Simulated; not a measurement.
# Rb3Au3Sb2, PBE: a self-consistent calculation at fixed positions

Program: an electronic-structure code (development build), plane waves with its own PAW datasets. The cell matches entry 1510512 of the Crystallography Open Database, at 0.981 times its volume per atom.

## Input

Lengths are in Å, energies in eV and positions fractional. Keys for the starting density, mixing and convergence are left out.

```yaml
crystal:
  lattice:
    - [3.20127, 5.54476, 0.0]
    - [-3.20127, 5.54476, 0.0]
    - [-3.20127, 1.84825, 7.184597]
  atoms:
    - { symbol: Rb, position: [0.5, 0.0, 0.5] }
    - { symbol: Rb, position: [0.0813, 0.8374, 0.2439] }
    - { symbol: Rb, position: [0.9187, 0.1626, 0.7561] }
    - { symbol: Au, position: [0.5, 0.5, 1.0] }
    - { symbol: Au, position: [0.0, 0.5, 1.0] }
    - { symbol: Au, position: [0.5, 0.0, 1.0] }
    - { symbol: Sb, position: [0.2471, 0.5058, 0.7413] }
    - { symbol: Sb, position: [0.7529, 0.4942, 0.2587] }
kpoints:
  mp_grid: { grid: [4, 4, 3], shift: [0.0, 0.5, 0.0] }
magnetization:
  spin_polarized: false
scf:
  occupations: { method: fermi_dirac }
  lower_state_search: "off"
hamiltonian:
  pseudopotentials: { kind: paw }
  xc: pbe
basis:
  ecutwfc: 420
```

## Result

- Free energy: -62222.5121 eV per cell, -7777.8140 eV per atom (its zero depends on the PAW datasets)
- Energy extrapolated to zero smearing: -62222.5118 eV per cell
- Valence electrons: 114
- k-points at the start of the run: 16
- Spin: not polarised

Electrons near each atom are the smooth valence density's integral over a sphere (radii in Å: Rb 1.40, Au 1.40, Sb 1.40). The spheres may overlap, only waves up to 11 Å⁻¹ are summed, and the values aren't ionic charges.

| Atom | Electrons |
|---|---|
| Rb 1 | 7.44 |
| Rb 2 | 7.48 |
| Rb 3 | 7.48 |
| Au 4 | 17.88 |
| Au 5 | 17.88 |
| Au 6 | 17.88 |
| Sb 7 | 13.30 |
| Sb 8 | 13.30 |

Long-wave Fourier components of the smooth valence density, as its integral over the cell times exp(-iG·r), in electrons:

| h k l | d, Å | Re | Im |
|---|---|---|---|
| 0 0 1 | 7.185 | 43.8 | 0.00 |
| 0 1 1 | 5.370 | -10.7 | 0.00 |
| 1 0 0 | 5.370 | -10.7 | 0.00 |
| 1 1 0 | 5.370 | -10.7 | 0.00 |
| 1 0 -1 | 4.930 | -26.8 | 0.00 |
| 1 1 1 | 4.930 | -26.8 | 0.00 |
| 0 1 0 | 4.930 | -26.8 | 0.00 |
| 0 1 2 | 3.864 | 7.68 | 0.00 |
| 1 0 1 | 3.864 | 7.68 | 0.00 |
| 1 1 -1 | 3.864 | 7.68 | 0.00 |
| 0 0 2 | 3.592 | 14.9 | 0.00 |
| 1 0 -2 | 3.403 | -23.8 | 0.00 |
| 1 1 2 | 3.403 | -23.8 | 0.00 |
| 0 1 -1 | 3.403 | -23.8 | 0.00 |

This state isn't known to be the ground state.
